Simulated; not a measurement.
# C2CuRb, PBE: a self-consistent calculation at fixed positions

Program: an electronic-structure code (development build), plane waves with its own PAW datasets. The cell is disordered. It was generated, and needn't be a real material.

## Input

Lengths are in Å, energies in eV and positions fractional. Keys for the starting density, mixing and convergence are left out.

```yaml
crystal:
  lattice:
    - [4.461918, -0.206542, 1.089324]
    - [-0.405462, 4.069357, 0.282048]
    - [-0.266747, -0.031347, 5.599772]
  atoms:
    - { symbol: C, position: [0.844616, 0.107561, 0.812898] }
    - { symbol: C, position: [0.632647, 0.648755, 0.35655] }
    - { symbol: Cu, position: [0.077437, 0.059582, 0.387981] }
    - { symbol: Rb, position: [0.292383, 0.638494, 0.896705] }
kpoints:
  mp_grid: { grid: [4, 5, 4], shift: [0.0, 0.5, 0.5] }
magnetization:
  spin_polarized: false
scf:
  occupations: { method: methfessel_paxton, width: 0.0241 }
  lower_state_search: "off"
hamiltonian:
  pseudopotentials: { kind: paw }
  xc: pbe
basis:
  ecutwfc: 420
```

## Result

- Free energy: -10381.4344 eV per cell, -2595.3586 eV per atom (its zero depends on the PAW datasets)
- Energy extrapolated to zero smearing: -10381.4345 eV per cell
- Valence electrons: 36
- k-points at the start of the run: 40
- Spin: not polarised

Electrons near each atom are the smooth valence density's integral over a sphere (radii in Å: C 1.06, Cu 1.40, Rb 1.40). The spheres may overlap, only waves up to 11 Å⁻¹ are summed, and the values aren't ionic charges.

| Atom | Electrons |
|---|---|
| C 1 | 3.02 |
| C 2 | 2.95 |
| Cu 3 | 17.91 |
| Rb 4 | 7.48 |

Long-wave Fourier components of the smooth valence density, as its integral over the cell times exp(-iG·r), in electrons:

| h k l | d, Å | Re | Im |
|---|---|---|---|
| 0 0 1 | 5.479 | -8.57 | -6.57 |
| 1 0 0 | 4.469 | 12.7 | -8.70 |
| 0 1 0 | 4.049 | 12.0 | -1.06 |
| 1 0 1 | 3.865 | -12.3 | -5.89 |
| 0 1 1 | 3.413 | -14.4 | -2.75 |
| 1 -1 0 | 3.235 | 14.4 | 4.72 |
| 1 0 -1 | 3.165 | -7.21 | 8.39 |
| 0 1 -1 | 3.119 | -8.47 | 13.0 |
| 1 -1 1 | 2.876 | -18.6 | -7.73 |
| 1 1 0 | 2.811 | 14.2 | -10.3 |
| 0 0 2 | 2.740 | 1.54 | 20.4 |
| 1 1 1 | 2.722 | -13.0 | 8.64 |
| 1 -1 -1 | 2.703 | -8.97 | 15.8 |
| 1 0 2 | 2.578 | 8.36 | 7.28 |

This state isn't known to be the ground state.
